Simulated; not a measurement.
# Ti2O2, LDA +U: a self-consistent calculation at fixed positions

Program: an electronic-structure code (development build), plane waves with its own PAW datasets. The cell is a known structure type with other elements put in, at an estimated volume. It was generated, and needn't be a real material.

## Input

Lengths are in Å, energies in eV and positions fractional. Keys for the starting density, mixing and convergence are left out.

```yaml
crystal:
  lattice:
    - [4.59001091, 2.29500546, 2.29500546]
    - [2.29500546, 4.59001091, 2.29500546]
    - [2.29500546, 2.29500546, 4.59001091]
  atoms:
    - { symbol: Ti, position: [0.0, 0.0, 0.0], spin: 2.0 }
    - { symbol: Ti, position: [0.5, 0.5, 0.5], spin: -2.0 }
    - { symbol: O, position: [0.25, 0.25, 0.25] }
    - { symbol: O, position: [0.75, 0.75, 0.75] }
kpoints:
  mp_grid: { grid: [6, 6, 6], shift: [0.5, 0.5, 0.5] }
magnetization:
  spin_polarized: true
scf:
  occupations: { method: fermi_dirac, width: 0.0809 }
hamiltonian:
  pseudopotentials: { kind: paw }
  xc: lda
  hubbard:
    projectors: all-electron-ortho-atomic
    sites: [{ species: Ti, l: d, u_eff: 3.68 }]
basis:
  ecutwfc: 420
```

## Result

- Free energy: -6009.7301 eV per cell, -1502.4325 eV per atom (its zero depends on the PAW datasets)
- Energy extrapolated to zero smearing: -6009.7296 eV per cell
- Valence electrons: 36
- k-points at the start of the run: 108 (the crystal's symmetry wasn't imposed)
- Spin: collinear
- Total spin moment of the cell: about 0.0 μB

Electrons near each atom are the smooth valence density's integral over a sphere (radii in Å: Ti 1.40, O 0.95). The spheres may overlap, only waves up to 11 Å⁻¹ are summed, and the values aren't ionic charges. The spin moments are the program's own, from other spheres that don't overlap.

| Atom | Electrons | Spin moment, μB |
|---|---|---|
| Ti 1 | 10.85 | 1.38 |
| Ti 2 | 10.85 | -1.38 |
| O 3 | 5.66 | 0.00 |
| O 4 | 5.66 | 0.00 |

Long-wave Fourier components of the smooth valence density, as its integral over the cell times exp(-iG·r), in electrons:

| h k l | d, Å | Re | Im |
|---|---|---|---|
| 2 2 2 | 2.650 | 5.02 | 0.00 |
| 1 0 1 | 2.650 | 5.02 | 0.00 |
| 0 1 1 | 2.650 | 5.20 | 0.00 |
| 1 1 0 | 2.650 | 5.02 | 0.00 |
| 1 2 1 | 2.295 | 18.7 | 0.00 |
| 1 1 2 | 2.295 | 18.7 | 0.00 |
| 2 1 1 | 2.295 | 18.6 | 0.00 |
| 3 3 2 | 1.623 | 11.1 | 0.00 |
| 2 3 3 | 1.623 | 11.5 | 0.00 |
| 3 2 3 | 1.623 | 11.1 | 0.00 |
| 0 1 -1 | 1.623 | 11.1 | 0.00 |
| 1 -1 0 | 1.623 | 11.5 | 0.00 |
| 1 0 -1 | 1.623 | 11.5 | 0.00 |
| 3 4 3 | 1.384 | 2.18 | 0.00 |

This state isn't known to be the ground state.
